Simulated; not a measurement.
# Hf2H2, a composed functional: a self-consistent calculation at fixed positions

Program: an electronic-structure code (development build), plane waves with its own PAW datasets. The cell is a known structure type with other elements put in, then strained and with its atoms displaced. It was generated, and needn't be a real material.

## Input

Lengths are in Å, energies in eV and positions fractional. Keys for the starting density, mixing and convergence are left out.

```yaml
crystal:
  lattice:
    - [4.092339, -0.00434, -0.005767]
    - [-2.049928, 3.555028, 0.007984]
    - [-0.00813, 0.008305, 5.884265]
  atoms:
    - { symbol: Hf, position: [0.324353, 0.660127, 0.071036] }
    - { symbol: Hf, position: [0.635752, 0.318107, 0.921409] }
    - { symbol: H, position: [0.329689, 0.650104, 0.335549] }
    - { symbol: H, position: [0.667004, 0.331857, 0.656867] }
kpoints:
  mp_grid: { grid: [5, 5, 3], shift: [0.5, 0.0, 0.5] }
magnetization:
  spin_polarized: false
scf:
  occupations: { method: fermi_dirac }
  lower_state_search: "off"
hamiltonian:
  pseudopotentials: { kind: paw }
  xc: { exchange: r2scan, correlation: pbe }
basis:
  ecutwfc: 500
```

## Result

- Free energy: -31484.4953 eV per cell, -7871.1238 eV per atom (its zero depends on the PAW datasets)
- Energy extrapolated to zero smearing: -31484.4388 eV per cell
- Valence electrons: 54
- k-points at the start of the run: 38
- Spin: not polarised

Electrons near each atom are the smooth valence density's integral over a sphere (radii in Å: Hf 1.40, H 0.66). The spheres may overlap, only waves up to 11 Å⁻¹ are summed, and the values aren't ionic charges.

| Atom | Electrons |
|---|---|
| Hf 1 | 24.64 |
| Hf 2 | 24.63 |
| H 3 | 0.82 |
| H 4 | 0.82 |

Long-wave Fourier components of the smooth valence density, as its integral over the cell times exp(-iG·r), in electrons:

| h k l | d, Å | Re | Im |
|---|---|---|---|
| 0 0 1 | 5.884 | 39.9 | 0.95 |
| 0 1 0 | 3.553 | -19.1 | -1.29 |
| 1 -1 0 | 3.550 | -18.4 | -0.96 |
| 1 0 0 | 3.543 | -22.0 | -2.66 |
| 0 1 1 | 3.045 | 0.72 | 0.05 |
| 1 -1 -1 | 3.045 | -29.4 | -0.89 |
| 0 1 -1 | 3.038 | -29.5 | -1.31 |
| 1 0 -1 | 3.037 | -2.59 | -0.46 |
| 1 -1 1 | 3.034 | 1.22 | -0.07 |
| 1 0 1 | 3.034 | -31.1 | -4.59 |
| 0 0 2 | 2.942 | 20.1 | 0.96 |
| 1 -1 -2 | 2.269 | -26.4 | -0.40 |
| 0 1 2 | 2.269 | 11.3 | 1.32 |
| 1 0 -2 | 2.265 | 8.79 | 0.76 |

This state isn't known to be the ground state.
